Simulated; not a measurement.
# Bi2Be4Fe2Lu2S2O2, PBE: a self-consistent calculation at fixed positions

Program: an electronic-structure code (development build), plane waves with its own PAW datasets. The cell is a stack of two films. It was generated, and needn't be a real material.

## Input

Lengths are in Å, energies in eV and positions fractional. Keys for the starting density, mixing and convergence are left out.

```yaml
crystal:
  lattice:
    - [3.961464, -0.002452, 0.000796]
    - [1.982855, -3.418447, 0.000106]
    - [0.003657, 0.001549, 18.134276]
  atoms:
    - { symbol: Bi, position: [0.367744, 0.342272, 0.099879] }
    - { symbol: Bi, position: [0.725258, 0.65662, 0.299631] }
    - { symbol: Be, position: [0.704089, 0.682822, 0.147726] }
    - { symbol: Be, position: [0.001995, 0.996865, 0.349962] }
    - { symbol: Be, position: [0.037645, 0.997562, 0.048347] }
    - { symbol: Be, position: [0.350407, 0.307405, 0.245432] }
    - { symbol: Fe, position: [0.890849, 0.004457, 0.745616] }
    - { symbol: Fe, position: [0.902838, 0.998353, 0.448008] }
    - { symbol: Lu, position: [0.227522, 0.352919, 0.896048] }
    - { symbol: Lu, position: [0.547216, 0.68699, 0.604588] }
    - { symbol: S, position: [0.546648, 0.723087, 0.794239] }
    - { symbol: S, position: [0.213374, 0.346748, 0.501534] }
    - { symbol: O, position: [0.893393, 0.988209, 0.649295] }
    - { symbol: O, position: [0.881606, 0.024147, 0.937021] }
kpoints:
  mp_grid: { grid: [5, 5, 1], shift: [0.0, 0.0, 0.0] }
magnetization:
  spin_polarized: false
scf:
  occupations: { method: fermi_dirac, width: 0.0351 }
  lower_state_search: "off"
hamiltonian:
  pseudopotentials: { kind: paw }
  xc: pbe
basis:
  ecutwfc: 420
```

## Result

- Free energy: -66527.5376 eV per cell, -4751.9670 eV per atom (its zero depends on the PAW datasets)
- Energy extrapolated to zero smearing: -66527.5086 eV per cell
- Valence electrons: 144
- k-points at the start of the run: 13
- Spin: not polarised

Electrons near each atom are the smooth valence density's integral over a sphere (radii in Å: Bi 1.40, Be 1.31, Fe 1.40, Lu 1.40, S 1.32, O 0.95). The spheres may overlap, only waves up to 11 Å⁻¹ are summed, and the values aren't ionic charges.

| Atom | Electrons |
|---|---|
| Bi 1 | 13.26 |
| Bi 2 | 13.21 |
| Be 3 | 1.89 |
| Be 4 | 2.68 |
| Be 5 | 1.81 |
| Be 6 | 1.85 |
| Fe 7 | 16.07 |
| Fe 8 | 15.63 |
| Lu 9 | 22.69 |
| Lu 10 | 22.67 |
| S 11 | 5.39 |
| S 12 | 5.35 |
| O 13 | 5.71 |
| O 14 | 5.57 |

Long-wave Fourier components of the smooth valence density, as its integral over the cell times exp(-iG·r), in electrons:

| h k l | d, Å | Re | Im |
|---|---|---|---|
| 0 0 1 | 18.134 | -8.38 | 25.3 |
| 0 0 2 | 9.067 | 3.94 | 3.75 |
| 0 0 3 | 6.045 | -0.86 | 13.0 |
| 0 0 4 | 4.534 | -22.8 | 1.40 |
| 0 0 5 | 3.627 | -21.5 | -4.78 |
| 1 1 0 | 3.429 | 1.30 | 11.9 |
| 1 0 0 | 3.425 | 3.04 | 8.24 |
| 0 1 0 | 3.417 | 4.70 | 2.22 |
| 1 1 1 | 3.370 | -20.0 | 30.7 |
| 1 1 -1 | 3.369 | -18.7 | 12.1 |
| 1 0 1 | 3.366 | 3.40 | -25.3 |
| 1 0 -1 | 3.366 | -1.03 | -31.7 |
| 0 1 -1 | 3.358 | -12.8 | -39.9 |
| 0 1 1 | 3.358 | -15.6 | -20.7 |

This state isn't known to be the ground state.
